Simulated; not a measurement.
# RuBi2Hf2, PBE0: a self-consistent calculation at fixed positions

Program: an electronic-structure code (development build), plane waves with its own PAW datasets. The cell is a known structure type with other elements put in, then strained and with its atoms displaced. It was generated, and needn't be a real material.

## Input

Lengths are in Å, energies in eV and positions fractional. Keys for the starting density, mixing and convergence are left out.

```yaml
crystal:
  lattice:
    - [0.77406, -3.903365, 0.037143]
    - [0.798734, -1.824285, -3.280484]
    - [8.973569, 4.099897, 0.011226]
  atoms:
    - { symbol: Ru, position: [0.98543, 0.039492, 0.995555] }
    - { symbol: Bi, position: [0.747304, 0.617563, 0.177] }
    - { symbol: Bi, position: [0.198367, 0.381958, 0.811021] }
    - { symbol: Hf, position: [0.589957, 0.223119, 0.383637] }
    - { symbol: Hf, position: [0.464732, 0.770826, 0.644016] }
kpoints:
  mp_grid: { grid: [4, 4, 1], shift: [0, 0, 0] }
magnetization:
  spin_polarized: false
scf:
  occupations: { method: fermi_dirac }
hamiltonian:
  pseudopotentials: { kind: paw }
  xc: pbe0
basis:
  ecutwfc: 420
```

## Result

The hybrid ran on the mesh above. Its free energy and density were then corrected to a 5×6×2 mesh, by adding the change that a PBE run showed between the two meshes.

- Free energy: -62109.6282 eV per cell, -12421.9256 eV per atom (its zero depends on the PAW datasets)
- Valence electrons: 98
- k-points at the start of the run: 10
- Spin: not polarised

Electrons near each atom are the smooth valence density's integral over a sphere (radii in Å: Ru 1.40, Bi 1.40, Hf 1.40). The spheres may overlap, only waves up to 11 Å⁻¹ are summed, and the values aren't ionic charges.

| Atom | Electrons |
|---|---|
| Ru 1 | 14.99 |
| Bi 2 | 13.04 |
| Bi 3 | 13.21 |
| Hf 4 | 23.65 |
| Hf 5 | 23.89 |

Long-wave Fourier components of the smooth valence density, as its integral over the cell times exp(-iG·r), in electrons:

| h k l | d, Å | Re | Im |
|---|---|---|---|
| 0 0 1 | 9.524 | -7.17 | 3.81 |
| 0 0 2 | 4.762 | -4.70 | -0.01 |
| 1 0 -1 | 3.435 | 8.94 | -2.40 |
| 1 1 0 | 3.350 | 5.75 | -5.51 |
| 1 0 0 | 3.330 | -20.3 | 7.23 |
| 1 1 -1 | 3.303 | -17.2 | 0.84 |
| 0 1 0 | 3.300 | 2.81 | -2.45 |
| 0 1 1 | 3.247 | -14.3 | -0.11 |
| 0 0 3 | 3.175 | 21.0 | -8.08 |
| 1 0 -2 | 3.141 | 11.9 | -1.01 |
| 1 1 1 | 3.034 | 14.1 | -8.72 |
| 0 1 -1 | 3.004 | 16.1 | 0.07 |
| 1 1 -2 | 2.933 | 56.7 | 0.16 |
| 1 0 1 | 2.915 | 53.5 | -3.72 |

This state isn't known to be the ground state.
